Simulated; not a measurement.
# Pd5AlSe, a composed functional: a self-consistent calculation at fixed positions

Program: an electronic-structure code (development build), plane waves with its own PAW datasets. The cell is a known structure type with other elements put in, then strained and with its atoms displaced. It was generated, and needn't be a real material.

## Input

Lengths are in Å, energies in eV and positions fractional. Keys for the starting density, mixing and convergence are left out.

```yaml
crystal:
  lattice:
    - [3.999819, 0.047804, -0.000329]
    - [0.047804, 4.028505, 0.006808]
    - [-0.000579, 0.011958, 6.974845]
  atoms:
    - { symbol: Pd, position: [0.435611, 0.953069, 0.724675] }
    - { symbol: Pd, position: [0.001189, 0.473724, 0.76381] }
    - { symbol: Pd, position: [0.54757, 0.989807, 0.272899] }
    - { symbol: Pd, position: [0.909628, 0.538517, 0.250601] }
    - { symbol: Pd, position: [0.962181, 0.037891, 0.966954] }
    - { symbol: Al, position: [0.517766, 0.46015, 0.983375] }
    - { symbol: Se, position: [0.952701, 0.02251, 0.498537] }
kpoints:
  mp_grid: { grid: [5, 5, 3], shift: [0.0, 0.5, 0.5] }
magnetization:
  spin_polarized: false
scf:
  occupations: { method: fermi_dirac, width: 0.0423 }
  lower_state_search: "off"
hamiltonian:
  pseudopotentials: { kind: paw }
  xc: { exchange: { rpbe: 0.8, slater: 0.2 }, correlation: pbe }
basis:
  ecutwfc: 420
```

## Result

- Free energy: -40696.7152 eV per cell, -5813.8165 eV per atom (its zero depends on the PAW datasets)
- Energy extrapolated to zero smearing: -40696.7026 eV per cell
- Valence electrons: 109
- k-points at the start of the run: 38
- Spin: not polarised

Electrons near each atom are the smooth valence density's integral over a sphere (radii in Å: Pd 1.40, Al 1.40, Se 1.40). The spheres may overlap, only waves up to 11 Å⁻¹ are summed, and the values aren't ionic charges.

| Atom | Electrons |
|---|---|
| Pd 1 | 17.47 |
| Pd 2 | 17.68 |
| Pd 3 | 17.60 |
| Pd 4 | 17.52 |
| Pd 5 | 17.70 |
| Al 6 | 2.38 |
| Se 7 | 15.30 |

Long-wave Fourier components of the smooth valence density, as its integral over the cell times exp(-iG·r), in electrons:

| h k l | d, Å | Re | Im |
|---|---|---|---|
| 0 0 1 | 6.975 | 0.08 | 3.38 |
| 0 1 0 | 4.028 | 24.8 | 0.61 |
| 1 0 0 | 3.999 | 23.9 | 13.2 |
| 0 1 1 | 3.493 | -2.04 | -0.76 |
| 0 0 2 | 3.487 | -25.9 | 7.61 |
| 0 1 -1 | 3.483 | -7.98 | -4.15 |
| 1 0 -1 | 3.470 | -10.3 | -4.94 |
| 1 0 1 | 3.469 | 20.2 | 4.74 |
| 1 1 0 | 2.872 | -19.2 | -8.31 |
| 1 -1 0 | 2.805 | -20.2 | 5.92 |
| 1 1 1 | 2.658 | 9.81 | 2.91 |
| 1 1 -1 | 2.654 | -4.94 | -4.82 |
| 0 1 2 | 2.641 | 21.7 | -5.84 |
| 0 1 -2 | 2.632 | 17.5 | -10.2 |

This state isn't known to be the ground state.
